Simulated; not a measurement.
# Zn8Ge4, a composed functional: a self-consistent calculation at fixed positions

Program: an electronic-structure code (development build), plane waves with its own PAW datasets. The cell is a known structure type with other elements put in, then strained and with its atoms displaced. It was generated, and needn't be a real material.

## Input

Lengths are in Å, energies in eV and positions fractional. Keys for the starting density, mixing and convergence are left out.

```yaml
crystal:
  lattice:
    - [6.623135, -0.065925, 0.026785]
    - [-0.077887, 7.606237, -0.054641]
    - [0.015226, -0.026291, 3.672039]
  atoms:
    - { symbol: Zn, position: [0.038829, 0.869568, 0.212245] }
    - { symbol: Zn, position: [0.94885, 0.163886, 0.720605] }
    - { symbol: Zn, position: [0.527162, 0.650554, 0.191048] }
    - { symbol: Zn, position: [0.504037, 0.374719, 0.811169] }
    - { symbol: Zn, position: [0.682414, 0.061526, 0.168772] }
    - { symbol: Zn, position: [0.343179, 0.969926, 0.756035] }
    - { symbol: Zn, position: [0.126613, 0.409344, 0.286267] }
    - { symbol: Zn, position: [0.86686, 0.58604, 0.715777] }
    - { symbol: Ge, position: [0.244848, 0.03826, 0.259874] }
    - { symbol: Ge, position: [0.803101, 0.946895, 0.736565] }
    - { symbol: Ge, position: [0.695678, 0.43317, 0.260587] }
    - { symbol: Ge, position: [0.27329, 0.611414, 0.864736] }
kpoints:
  mp_grid: { grid: [3, 3, 5], shift: [0.0, 0.0, 0.0] }
magnetization:
  spin_polarized: false
scf:
  occupations: { method: fermi_dirac }
  lower_state_search: "off"
hamiltonian:
  pseudopotentials: { kind: paw }
  xc: { exchange: r2scan, correlation: pbesol }
basis:
  ecutwfc: 500
```

## Result

- Free energy: -43863.4465 eV per cell, -3655.2872 eV per atom (its zero depends on the PAW datasets)
- Energy extrapolated to zero smearing: -43863.3998 eV per cell
- Valence electrons: 152
- k-points at the start of the run: 23
- Spin: not polarised

Electrons near each atom are the smooth valence density's integral over a sphere (radii in Å: Zn 1.40, Ge 1.40). The spheres may overlap, only waves up to 11 Å⁻¹ are summed, and the values aren't ionic charges.

| Atom | Electrons |
|---|---|
| Zn 1 | 12.12 |
| Zn 2 | 11.88 |
| Zn 3 | 11.94 |
| Zn 4 | 11.70 |
| Zn 5 | 11.84 |
| Zn 6 | 12.13 |
| Zn 7 | 11.24 |
| Zn 8 | 11.35 |
| Ge 9 | 14.36 |
| Ge 10 | 14.20 |
| Ge 11 | 13.83 |
| Ge 12 | 13.38 |

Long-wave Fourier components of the smooth valence density, as its integral over the cell times exp(-iG·r), in electrons:

| h k l | d, Å | Re | Im |
|---|---|---|---|
| 0 1 0 | 7.604 | 4.42 | 1.58 |
| 1 0 0 | 6.622 | 2.18 | 2.78 |
| 1 -1 0 | 5.044 | 6.39 | -3.45 |
| 1 1 0 | 4.945 | 19.0 | -3.65 |
| 0 2 0 | 3.802 | 43.6 | -2.20 |
| 0 0 1 | 3.672 | 13.0 | -1.41 |
| 1 -2 0 | 3.326 | -0.91 | -1.57 |
| 0 1 -1 | 3.325 | 0.42 | 3.99 |
| 2 0 0 | 3.311 | -14.6 | 1.36 |
| 0 1 1 | 3.288 | -4.35 | 8.45 |
| 1 2 0 | 3.269 | -5.35 | 3.55 |
| 1 0 1 | 3.222 | -16.1 | -0.99 |
| 1 0 -1 | 3.200 | -7.11 | -7.26 |
| 2 -1 0 | 3.058 | -2.38 | 14.2 |

This state isn't known to be the ground state.
